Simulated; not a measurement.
# Zn2Si2Hg8Cu4, r2SCAN: a self-consistent calculation at fixed positions

Program: an electronic-structure code (development build), plane waves with its own PAW datasets. The cell is a known structure type with other elements put in, at an estimated volume. It was generated, and needn't be a real material.

## Input

Lengths are in Å, energies in eV and positions fractional. Keys for the starting density, mixing and convergence are left out.

```yaml
crystal:
  lattice:
    - [8.253344, 0.0, 0.0]
    - [0.0, 6.505787, 0.0]
    - [0.049036, 0.0, 6.414699]
  atoms:
    - { symbol: Zn, position: [0.0, 0.192, 0.001] }
    - { symbol: Zn, position: [0.5, 0.808, 0.501] }
    - { symbol: Si, position: [0.252, 0.698, 0.022] }
    - { symbol: Si, position: [0.752, 0.302, 0.522] }
    - { symbol: Hg, position: [0.712, 0.587, 0.429] }
    - { symbol: Hg, position: [0.212, 0.413, 0.929] }
    - { symbol: Cu, position: [0.5, 0.198, 0.001] }
    - { symbol: Cu, position: [0.0, 0.802, 0.501] }
    - { symbol: Hg, position: [0.299, 0.705, 0.303] }
    - { symbol: Hg, position: [0.799, 0.295, 0.803] }
    - { symbol: Cu, position: [0.75, 0.7, 0.0] }
    - { symbol: Cu, position: [0.25, 0.3, 0.5] }
    - { symbol: Hg, position: [0.95, 0.212, 0.352] }
    - { symbol: Hg, position: [0.45, 0.788, 0.852] }
    - { symbol: Hg, position: [0.566, 0.15, 0.44] }
    - { symbol: Hg, position: [0.066, 0.85, 0.94] }
kpoints:
  mp_grid: { grid: [2, 3, 3], shift: [0.0, 0.0, 0.0] }
magnetization:
  spin_polarized: false
scf:
  occupations: { method: fermi_dirac }
  lower_state_search: "off"
hamiltonian:
  pseudopotentials: { kind: paw }
  xc: r2scan
basis:
  ecutwfc: 500
```

## Result

- Free energy: -145042.7320 eV per cell, -9065.1708 eV per atom (its zero depends on the PAW datasets)
- Energy extrapolated to zero smearing: -145042.6264 eV per cell
- Valence electrons: 268
- k-points at the start of the run: 8
- Spin: not polarised

Electrons near each atom are the smooth valence density's integral over a sphere (radii in Å: Zn 1.40, Si 1.40, Hg 1.40, Cu 1.40). The spheres may overlap, only waves up to 11 Å⁻¹ are summed, and the values aren't ionic charges.

| Atom | Electrons |
|---|---|
| Zn 1 | 12.25 |
| Zn 2 | 12.25 |
| Si 3 | 8.21 |
| Si 4 | 8.21 |
| Hg 5 | 19.08 |
| Hg 6 | 19.08 |
| Cu 7 | 18.11 |
| Cu 8 | 18.11 |
| Hg 9 | 19.25 |
| Hg 10 | 19.25 |
| Cu 11 | 18.14 |
| Cu 12 | 18.14 |
| Hg 13 | 19.05 |
| Hg 14 | 19.05 |
| Hg 15 | 19.13 |
| Hg 16 | 19.13 |

Long-wave Fourier components of the smooth valence density, as its integral over the cell times exp(-iG·r), in electrons:

| h k l | d, Å | Re | Im |
|---|---|---|---|
| 0 1 0 | 6.506 | -4.76 | 0.00 |
| 1 1 0 | 5.109 | 6.95 | -7.00 |
| 1 -1 0 | 5.109 | -6.95 | 7.00 |
| 1 0 1 | 5.084 | 2.71 | -9.61 |
| 1 0 -1 | 5.046 | 9.75 | -7.20 |
| 0 1 1 | 4.568 | 2.05 | 3.43 |
| 0 1 -1 | 4.568 | -2.05 | 3.43 |
| 2 0 0 | 4.127 | 8.47 | -0.89 |
| 1 1 1 | 4.006 | 2.50 | -1.19 |
| 1 -1 1 | 4.006 | 2.50 | -1.19 |
| 1 1 -1 | 3.987 | -0.18 | 7.76 |
| 1 -1 -1 | 3.987 | -0.18 | 7.76 |
| 2 1 0 | 3.485 | 70.8 | -1.75 |
| 2 -1 0 | 3.485 | 70.8 | -1.75 |

This state isn't known to be the ground state.
